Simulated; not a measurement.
# TmTe, PBE +U with spin-orbit coupling: a self-consistent calculation at fixed positions

Program: an electronic-structure code (development build), plane waves with its own PAW datasets. The cell is a known structure type with other elements put in, at an estimated volume. It was generated, and needn't be a real material.

## Input

Lengths are in Å, energies in eV and positions fractional. Keys for the starting density, mixing and convergence are left out.

```yaml
crystal:
  lattice:
    - [0.0, 3.1343504, 3.1343504]
    - [3.1343504, 0.0, 3.1343504]
    - [3.1343504, 3.1343504, 0.0]
  atoms:
    - { symbol: Tm, position: [0.0, 0.0, 0.0] }
    - { symbol: Te, position: [0.5, 0.5, 0.5] }
kpoints:
  mp_grid: { grid: [5, 5, 5], shift: [0.0, 0.0, 0.0] }
magnetization:
  noncollinear: true
  spin_orbit: true
scf:
  occupations: { method: fermi_dirac, width: 0.0496 }
hamiltonian:
  pseudopotentials: { kind: paw_fr }
  xc: pbe
  hubbard:
    projectors: all-electron-ortho-atomic
    sites: [{ species: Tm, l: f, u_eff: 4.01 }]
basis:
  ecutwfc: 420
```

## Result

- Free energy: -19911.1308 eV per cell, -9955.5654 eV per atom (its zero depends on the PAW datasets)
- Energy extrapolated to zero smearing: -19911.0972 eV per cell
- Valence electrons: 39
- k-points at the start of the run: 63 (the crystal's symmetry wasn't imposed)
- Spin: spinor wavefunctions, with every site's spin moment under 0.01 μB

Electrons near each atom are the smooth valence density's integral over a sphere (radii in Å: Tm 1.40, Te 1.40). The spheres may overlap, only waves up to 11 Å⁻¹ are summed, and the values aren't ionic charges.

| Atom | Electrons |
|---|---|
| Tm 1 | 20.86 |
| Te 2 | 14.35 |

Eigenvalues of the Hubbard occupation matrices (spin and orbital together):

- Tm 1 4f: 0.40 0.40 1.00 1.00 1.00 1.00 1.00 1.00 1.00 1.00 1.00 1.00 1.00 1.00

Long-wave Fourier components of the smooth valence density, as its integral over the cell times exp(-iG·r), in electrons:

| h k l | d, Å | Re | Im |
|---|---|---|---|
| 0 0 1 | 3.619 | 6.42 | 0.00 |
| 0 1 0 | 3.619 | 6.42 | 0.00 |
| 1 0 0 | 3.619 | 6.42 | 0.00 |
| 1 1 1 | 3.619 | 6.42 | 0.00 |
| 0 1 1 | 3.134 | 26.0 | 0.00 |
| 1 0 1 | 3.134 | 26.0 | 0.00 |
| 1 1 0 | 3.134 | 26.0 | 0.00 |
| 0 1 -1 | 2.216 | 19.7 | 0.00 |
| 1 0 -1 | 2.216 | 19.7 | 0.00 |
| 1 1 2 | 2.216 | 19.7 | 0.00 |
| 1 -1 0 | 2.216 | 19.7 | 0.00 |
| 1 2 1 | 2.216 | 19.7 | 0.00 |
| 2 1 1 | 2.216 | 19.7 | 0.00 |
| 1 1 -1 | 1.890 | 5.61 | 0.00 |

A later search on this cell and these settings reached a state 536 meV per atom lower, so the state above isn't the ground state. An open f shell has many self-consistent states, and a run often ends in a higher one.
